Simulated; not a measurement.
# Si2Ca2, r2SCAN: a self-consistent calculation at fixed positions

Program: an electronic-structure code (development build), plane waves with its own PAW datasets. The cell matches entry 1537395 of the Crystallography Open Database, at 0.979 times its volume per atom.

## Input

Lengths are in Å, energies in eV and positions fractional. Keys for the starting density, mixing and convergence are left out.

```yaml
crystal:
  lattice:
    - [-3.882028, 0.0, 0.0]
    - [0.0, -4.557163, 0.0]
    - [0.0, 2.278582, 5.358886]
  atoms:
    - { symbol: Si, position: [0.75, 0.07, 0.14] }
    - { symbol: Si, position: [0.25, 0.93, 0.86] }
    - { symbol: Ca, position: [0.75, 0.36, 0.72] }
    - { symbol: Ca, position: [0.25, 0.64, 0.28] }
kpoints:
  mp_grid: { grid: [5, 4, 4], shift: [0.5, 0.0, 0.5] }
magnetization:
  spin_polarized: false
scf:
  occupations: { method: fermi_dirac }
  lower_state_search: "off"
hamiltonian:
  pseudopotentials: { kind: paw }
  xc: r2scan
basis:
  ecutwfc: 500
```

## Result

- Free energy: -4923.9441 eV per cell, -1230.9860 eV per atom (its zero depends on the PAW datasets)
- Energy extrapolated to zero smearing: -4923.9184 eV per cell
- Valence electrons: 28
- k-points at the start of the run: 18
- Spin: not polarised

Electrons near each atom are the smooth valence density's integral over a sphere (radii in Å: Si 1.40, Ca 1.40). The spheres may overlap, only waves up to 11 Å⁻¹ are summed, and the values aren't ionic charges.

| Atom | Electrons |
|---|---|
| Si 1 | 3.36 |
| Si 2 | 3.36 |
| Ca 3 | 8.46 |
| Ca 4 | 8.46 |

Long-wave Fourier components of the smooth valence density, as its integral over the cell times exp(-iG·r), in electrons:

| h k l | d, Å | Re | Im |
|---|---|---|---|
| 0 0 1 | 5.359 | 0.59 | 0.00 |
| 0 1 0 | 4.194 | -5.17 | 0.00 |
| 0 1 -1 | 4.194 | -5.17 | 0.00 |
| 1 0 1 | 3.144 | -9.27 | 0.00 |
| 1 0 -1 | 3.144 | 9.27 | 0.00 |
| 1 1 0 | 2.849 | 9.10 | 0.00 |
| 1 1 -1 | 2.849 | -9.10 | 0.00 |
| 1 -1 0 | 2.849 | -9.10 | 0.00 |
| 1 -1 1 | 2.849 | 9.10 | 0.00 |
| 0 1 1 | 2.812 | 9.70 | 0.00 |
| 0 1 -2 | 2.812 | 9.70 | 0.00 |
| 0 0 2 | 2.679 | -9.91 | 0.00 |
| 0 2 -1 | 2.279 | 8.79 | 0.00 |
| 1 1 1 | 2.277 | 4.52 | 0.00 |

This state isn't known to be the ground state.
